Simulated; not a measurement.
# Co2MoB3Si, PBE: a self-consistent calculation at fixed positions

Program: an electronic-structure code (development build), plane waves with its own PAW datasets. The cell is a crystal's, with a point defect. It was generated, and needn't be a real material.

## Input

Lengths are in Å, energies in eV and positions fractional. Keys for the starting density, mixing and convergence are left out.

```yaml
crystal:
  lattice:
    - [0.022616, 0.041066, 3.119887]
    - [3.209806, 0.036981, 0.023073]
    - [1.669082, 6.421344, -1.462887]
  atoms:
    - { symbol: Co, position: [0.177289, 0.807801, 0.350185] }
    - { symbol: Co, position: [0.900099, 0.187005, 0.639434] }
    - { symbol: Mo, position: [0.514504, 0.05195, 0.011608] }
    - { symbol: B, position: [0.397303, 0.548396, 0.761386] }
    - { symbol: B, position: [0.601744, 0.367621, 0.251803] }
    - { symbol: Si, position: [0.001138, 0.573752, 0.859459] }
    - { symbol: B, position: [0.054367, 0.397258, 0.095628] }
kpoints:
  mp_grid: { grid: [6, 6, 3], shift: [0.5, 0.5, 0.0] }
magnetization:
  spin_polarized: false
scf:
  occupations: { method: fermi_dirac }
  lower_state_search: "off"
hamiltonian:
  pseudopotentials: { kind: paw }
  xc: pbe
basis:
  ecutwfc: 420
```

## Result

- Free energy: -16303.0803 eV per cell, -2329.0115 eV per atom (its zero depends on the PAW datasets)
- Energy extrapolated to zero smearing: -16303.0153 eV per cell
- Valence electrons: 61
- k-points at the start of the run: 54
- Spin: not polarised

Electrons near each atom are the smooth valence density's integral over a sphere (radii in Å: Co 1.39, Mo 1.40, B 1.15, Si 1.40). The spheres may overlap, only waves up to 11 Å⁻¹ are summed, and the values aren't ionic charges.

| Atom | Electrons |
|---|---|
| Co 1 | 16.80 |
| Co 2 | 17.13 |
| Mo 3 | 13.87 |
| B 4 | 3.86 |
| B 5 | 3.11 |
| Si 6 | 6.64 |
| B 7 | 4.04 |

Long-wave Fourier components of the smooth valence density, as its integral over the cell times exp(-iG·r), in electrons:

| h k l | d, Å | Re | Im |
|---|---|---|---|
| 0 0 1 | 6.420 | -3.11 | -0.54 |
| 0 0 2 | 3.210 | -0.95 | -1.43 |
| 0 1 1 | 3.130 | 16.1 | -3.71 |
| 0 1 0 | 3.096 | 12.2 | -3.51 |
| 1 0 0 | 3.049 | 8.43 | -3.90 |
| 1 0 -1 | 3.013 | -2.36 | -1.97 |
| 0 1 2 | 2.596 | -16.6 | -4.91 |
| 1 0 1 | 2.553 | -26.4 | 5.35 |
| 0 1 -1 | 2.540 | -15.5 | -1.26 |
| 1 0 -2 | 2.490 | -23.5 | 6.26 |
| 1 1 0 | 2.252 | 14.9 | -1.86 |
| 1 -1 -1 | 2.221 | 15.0 | -7.38 |
| 1 1 1 | 2.149 | -12.0 | 3.94 |
| 0 0 3 | 2.140 | 22.8 | 0.05 |

This state isn't known to be the ground state.
